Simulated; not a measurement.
# PtFeO2, PBE: a self-consistent calculation at fixed positions

Program: an electronic-structure code (development build), plane waves with its own PAW datasets. The cell is a known structure type with other elements put in, at an estimated volume. It was generated, and needn't be a real material.

## Input

Lengths are in Å, energies in eV and positions fractional. Keys for the starting density, mixing and convergence are left out.

```yaml
crystal:
  lattice:
    - [0.782778, -2.980581, 0.0]
    - [0.0, 1.593077, -2.637944]
    - [5.283216, 2.980581, 0.0]
  atoms:
    - { symbol: Pt, position: [0.0, 0.0, 0.0] }
    - { symbol: Fe, position: [0.5, 0.5, 0.5] }
    - { symbol: O, position: [0.1111, 0.8889, 0.3333] }
    - { symbol: O, position: [0.8889, 0.1111, 0.6667] }
kpoints:
  mp_grid: { grid: [7, 7, 3], shift: [0.0, 0.0, 0.0] }
magnetization:
  spin_polarized: false
scf:
  occupations: { method: fermi_dirac }
  lower_state_search: "off"
hamiltonian:
  pseudopotentials: { kind: paw }
  xc: pbe
basis:
  ecutwfc: 420
```

## Result

- Free energy: -18136.1266 eV per cell, -4534.0316 eV per atom (its zero depends on the PAW datasets)
- Energy extrapolated to zero smearing: -18136.0244 eV per cell
- Valence electrons: 46
- k-points at the start of the run: 44
- Spin: not polarised

Electrons near each atom are the smooth valence density's integral over a sphere (radii in Å: Pt 1.40, Fe 1.40, O 0.95). The spheres may overlap, only waves up to 11 Å⁻¹ are summed, and the values aren't ionic charges.

| Atom | Electrons |
|---|---|
| Pt 1 | 17.07 |
| Fe 2 | 16.07 |
| O 3 | 5.71 |
| O 4 | 5.71 |

Long-wave Fourier components of the smooth valence density, as its integral over the cell times exp(-iG·r), in electrons:

| h k l | d, Å | Re | Im |
|---|---|---|---|
| 0 0 1 | 5.799 | -4.36 | 0.00 |
| 0 0 2 | 2.900 | 17.4 | 0.00 |
| 0 1 0 | 2.638 | 5.01 | 0.00 |
| 1 -1 -1 | 2.638 | 5.01 | 0.00 |
| 1 0 0 | 2.638 | 5.01 | 0.00 |
| 0 1 1 | 2.551 | 20.7 | 0.00 |
| 1 0 -1 | 2.551 | 20.7 | 0.00 |
| 1 -1 0 | 2.551 | 20.7 | 0.00 |
| 0 1 -1 | 2.275 | 10.7 | 0.00 |
| 1 0 1 | 2.275 | 10.7 | 0.00 |
| 1 -1 -2 | 2.275 | 10.7 | 0.00 |
| 0 1 2 | 2.118 | -7.83 | 0.00 |
| 1 0 -2 | 2.118 | -7.83 | 0.00 |
| 1 -1 1 | 2.118 | -7.83 | 0.00 |

This state isn't known to be the ground state.
